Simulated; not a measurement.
# MnNi2S4, PBEsol with spin-orbit coupling: a self-consistent calculation at fixed positions

Program: an electronic-structure code (development build), plane waves with its own PAW datasets. The cell is a known structure type with other elements put in, at an estimated volume. It was generated, and needn't be a real material.

## Input

Lengths are in Å, energies in eV and positions fractional. Keys for the starting density, mixing and convergence are left out.

```yaml
crystal:
  lattice:
    - [0.0, 3.41141566, 0.0]
    - [5.92509079, 0.0, 0.0]
    - [-2.86073131, 1.70570833, -5.55508171]
  atoms:
    - { symbol: Mn, position: [0.5, 0.5, 0.0], spin: 4.5, spin_axis: [-0.44167, 0.26335, -0.85766] }
    - { symbol: Ni, position: [0.242, 0.7673, 0.516], spin: 2, spin_axis: [-0.44167, 0.26335, -0.85766] }
    - { symbol: Ni, position: [0.758, 0.2327, 0.484], spin: 2, spin_axis: [-0.44167, 0.26335, -0.85766] }
    - { symbol: S, position: [0.87, 0.478, 0.26] }
    - { symbol: S, position: [0.13, 0.522, 0.74] }
    - { symbol: S, position: [0.381, 0.942, 0.238] }
    - { symbol: S, position: [0.619, 0.058, 0.762] }
kpoints:
  mp_grid: { grid: [6, 4, 3], shift: [0.0, 0.5, 0.0] }
magnetization:
  noncollinear: true
  spin_orbit: true
scf:
  occupations: { method: fermi_dirac, width: 0.0535 }
hamiltonian:
  pseudopotentials: { kind: paw_fr }
  xc: pbesol
basis:
  ecutwfc: 420
```

## Result

- Free energy: -19021.6164 eV per cell, -2717.3738 eV per atom (its zero depends on the PAW datasets)
- Energy extrapolated to zero smearing: -19021.5910 eV per cell
- Valence electrons: 75
- k-points at the start of the run: 36
- Spin: spinor wavefunctions
- Total spin moment of the cell: about (-1.4, 0.4, -0.6) μB

Electrons near each atom are the smooth valence density's integral over a sphere (radii in Å: Mn 1.40, Ni 1.38, S 1.32). The spheres may overlap, only waves up to 11 Å⁻¹ are summed, and the values aren't ionic charges. The spin moments are the program's own, under a smooth weight round each atom that overlaps its neighbours', so an atom can show some of a neighbour's spin and they needn't add up to the total.

| Atom | Electrons | Spin moment (x, y, z), μB |
|---|---|---|
| Mn 1 | 14.67 | -2.23, 0.66, -1.00 |
| Ni 2 | 17.62 | 0.38, -0.11, 0.17 |
| Ni 3 | 17.62 | 0.38, -0.11, 0.17 |
| S 4 | 5.36 | 0.02, -0.01, 0.01 |
| S 5 | 5.36 | 0.02, -0.01, 0.01 |
| S 6 | 5.26 | 0.06, -0.02, 0.02 |
| S 7 | 5.26 | 0.06, -0.02, 0.02 |

Long-wave Fourier components of the smooth valence density, as its integral over the cell times exp(-iG·r), in electrons:

| h k l | d, Å | Re | Im |
|---|---|---|---|
| 0 0 1 | 5.555 | -19.2 | 0.00 |
| 0 1 0 | 5.268 | -9.96 | 0.00 |
| 0 1 -1 | 5.188 | -14.0 | 0.00 |
| 1 0 1 | 3.261 | -9.67 | 0.00 |
| 1 0 0 | 3.261 | -9.67 | 0.00 |
| 0 1 1 | 3.167 | -14.5 | 0.00 |
| 0 1 -2 | 3.115 | -13.1 | 0.00 |
| 0 2 -1 | 2.962 | 32.3 | 0.00 |
| 1 -1 1 | 2.956 | 32.0 | 0.00 |
| 1 1 0 | 2.956 | 32.0 | 0.00 |
| 0 0 2 | 2.777 | 26.6 | 0.00 |
| 0 2 0 | 2.634 | -8.53 | 0.00 |
| 1 1 1 | 2.620 | -22.1 | 0.00 |
| 1 -1 0 | 2.620 | -22.1 | 0.00 |

This state isn't known to be the ground state.
